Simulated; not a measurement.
# Cs2Br6I, HSE06: a self-consistent calculation at fixed positions

Program: an electronic-structure code (development build), plane waves with its own PAW datasets. The cell is a known structure type with other elements put in, at an estimated volume. It was generated, and needn't be a real material.

## Input

Lengths are in Å, energies in eV and positions fractional. Keys for the starting density, mixing and convergence are left out.

```yaml
crystal:
  lattice:
    - [0.0, 5.506796, 5.506796]
    - [5.506796, 0.0, 5.506796]
    - [5.506796, 5.506796, 0.0]
  atoms:
    - { symbol: Cs, position: [0.25, 0.25, 0.25] }
    - { symbol: Cs, position: [0.75, 0.75, 0.75] }
    - { symbol: Br, position: [0.7698, 0.2302, 0.2302] }
    - { symbol: Br, position: [0.2302, 0.7698, 0.2302] }
    - { symbol: Br, position: [0.2302, 0.7698, 0.7698] }
    - { symbol: Br, position: [0.7698, 0.2302, 0.7698] }
    - { symbol: Br, position: [0.2302, 0.2302, 0.7698] }
    - { symbol: Br, position: [0.7698, 0.7698, 0.2302] }
    - { symbol: I, position: [0.0, 0.0, 0.0] }
kpoints:
  mp_grid: { grid: [2, 2, 2], shift: [0, 0, 0] }
magnetization:
  spin_polarized: false
scf:
  occupations: { method: fermi_dirac }
hamiltonian:
  pseudopotentials: { kind: paw }
  xc: hse06
basis:
  ecutwfc: 420
```

## Result

The hybrid ran on the mesh above. Its free energy and density were then corrected to a 3×3×3 mesh, by adding the change that a PBE run showed between the two meshes.

- Free energy: -35584.1069 eV per cell, -3953.7897 eV per atom (its zero depends on the PAW datasets)
- Valence electrons: 77
- k-points at the start of the run: 3
- Spin: not polarised

Electrons near each atom are the smooth valence density's integral over a sphere (radii in Å: Cs 1.40, Br 1.40, I 1.40). The spheres may overlap, only waves up to 11 Å⁻¹ are summed, and the values aren't ionic charges.

| Atom | Electrons |
|---|---|
| Cs 1 | 6.68 |
| Cs 2 | 6.68 |
| Br 3 | 6.14 |
| Br 4 | 6.14 |
| Br 5 | 6.14 |
| Br 6 | 6.14 |
| Br 7 | 6.14 |
| Br 8 | 6.14 |
| I 9 | 15.18 |

Long-wave Fourier components of the smooth valence density, as its integral over the cell times exp(-iG·r), in electrons:

| h k l | d, Å | Re | Im |
|---|---|---|---|
| 0 0 1 | 6.359 | 18.9 | 0.00 |
| 0 1 0 | 6.359 | 18.9 | 0.00 |
| 1 0 0 | 6.359 | 18.9 | 0.00 |
| 1 1 1 | 6.359 | 18.9 | 0.00 |
| 0 1 1 | 5.507 | 12.8 | 0.00 |
| 1 0 1 | 5.507 | 12.8 | 0.00 |
| 1 1 0 | 5.507 | 12.8 | 0.00 |
| 1 2 1 | 3.894 | 13.0 | 0.00 |
| 2 1 1 | 3.894 | 13.0 | 0.00 |
| 0 1 -1 | 3.894 | 13.0 | 0.00 |
| 1 0 -1 | 3.894 | 13.0 | 0.00 |
| 1 1 2 | 3.894 | 13.0 | 0.00 |
| 1 -1 0 | 3.894 | 13.0 | 0.00 |
| 0 1 2 | 3.321 | 9.87 | 0.00 |

This state isn't known to be the ground state.
